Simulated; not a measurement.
# Ag3Ca3P3, r2SCANh: a self-consistent calculation at fixed positions

Program: an electronic-structure code (development build), plane waves with its own PAW datasets. The cell is a known structure type with other elements put in, then strained and with its atoms displaced. It was generated, and needn't be a real material.

## Input

Lengths are in Å, energies in eV and positions fractional. Keys for the starting density, mixing and convergence are left out.

```yaml
crystal:
  lattice:
    - [7.244671, -0.001096, 0.027565]
    - [-3.623285, 6.274022, -0.036536]
    - [0.016339, -0.015573, 4.295451]
  atoms:
    - { symbol: Ag, position: [0.257077, 0.008791, 0.986568] }
    - { symbol: Ag, position: [0.755608, 0.748067, 0.98519] }
    - { symbol: Ag, position: [0.00889, 0.240936, 0.996773] }
    - { symbol: Ca, position: [0.593062, 0.996973, 0.503208] }
    - { symbol: Ca, position: [0.411188, 0.411793, 0.51075] }
    - { symbol: Ca, position: [0.99318, 0.56731, 0.497681] }
    - { symbol: P, position: [0.359531, 0.699605, 0.972116] }
    - { symbol: P, position: [0.663363, 0.330136, 0.003909] }
    - { symbol: P, position: [0.012155, 0.005591, 0.478759] }
kpoints:
  mp_grid: { grid: [2, 2, 3], shift: [0, 0, 0] }
magnetization:
  spin_polarized: false
scf:
  occupations: { method: fermi_dirac, width: 0.0468 }
hamiltonian:
  pseudopotentials: { kind: paw }
  xc: r2scanh
basis:
  ecutwfc: 500
```

## Result

The hybrid ran on the mesh above. Its free energy and density were then corrected to a 3×3×4 mesh, by adding the change that an r2SCAN run showed between the two meshes.

- Free energy: -30560.4919 eV per cell, -3395.6102 eV per atom (its zero depends on the PAW datasets)
- Valence electrons: 102
- k-points at the start of the run: 8
- Spin: not polarised

Electrons near each atom are the smooth valence density's integral over a sphere (radii in Å: Ag 1.40, Ca 1.40, P 1.39). The spheres may overlap, only waves up to 11 Å⁻¹ are summed, and the values aren't ionic charges.

| Atom | Electrons |
|---|---|
| Ag 1 | 18.07 |
| Ag 2 | 18.04 |
| Ag 3 | 18.04 |
| Ca 4 | 8.43 |
| Ca 5 | 8.40 |
| Ca 6 | 8.36 |
| P 7 | 4.45 |
| P 8 | 4.45 |
| P 9 | 4.43 |

Long-wave Fourier components of the smooth valence density, as the integral over the cell of the density times exp(-iG·r), in electrons:

| h k l | d, Å | Re | Im |
|---|---|---|---|
| 1 -1 0 | 6.274 | 13.1 | -0.14 |
| 0 1 0 | 6.273 | 12.3 | -1.57 |
| 1 0 0 | 6.273 | 10.5 | -0.38 |
| 0 0 1 | 4.295 | 27.9 | 3.64 |
| 1 -2 0 | 3.622 | -12.9 | -13.3 |
| 2 -1 0 | 3.622 | -11.6 | 15.6 |
| 1 1 0 | 3.622 | -16.6 | -17.6 |
| 1 -1 1 | 3.561 | 15.6 | -0.24 |
| 0 1 -1 | 3.556 | 16.1 | -0.55 |
| 1 0 1 | 3.549 | 13.4 | -1.66 |
| 1 0 -1 | 3.539 | 12.5 | 0.09 |
| 0 1 1 | 3.532 | 13.7 | 0.62 |
| 1 -1 -1 | 3.528 | 14.8 | -2.68 |
| 2 -2 0 | 3.137 | -1.46 | 0.41 |

This state isn't known to be the ground state.
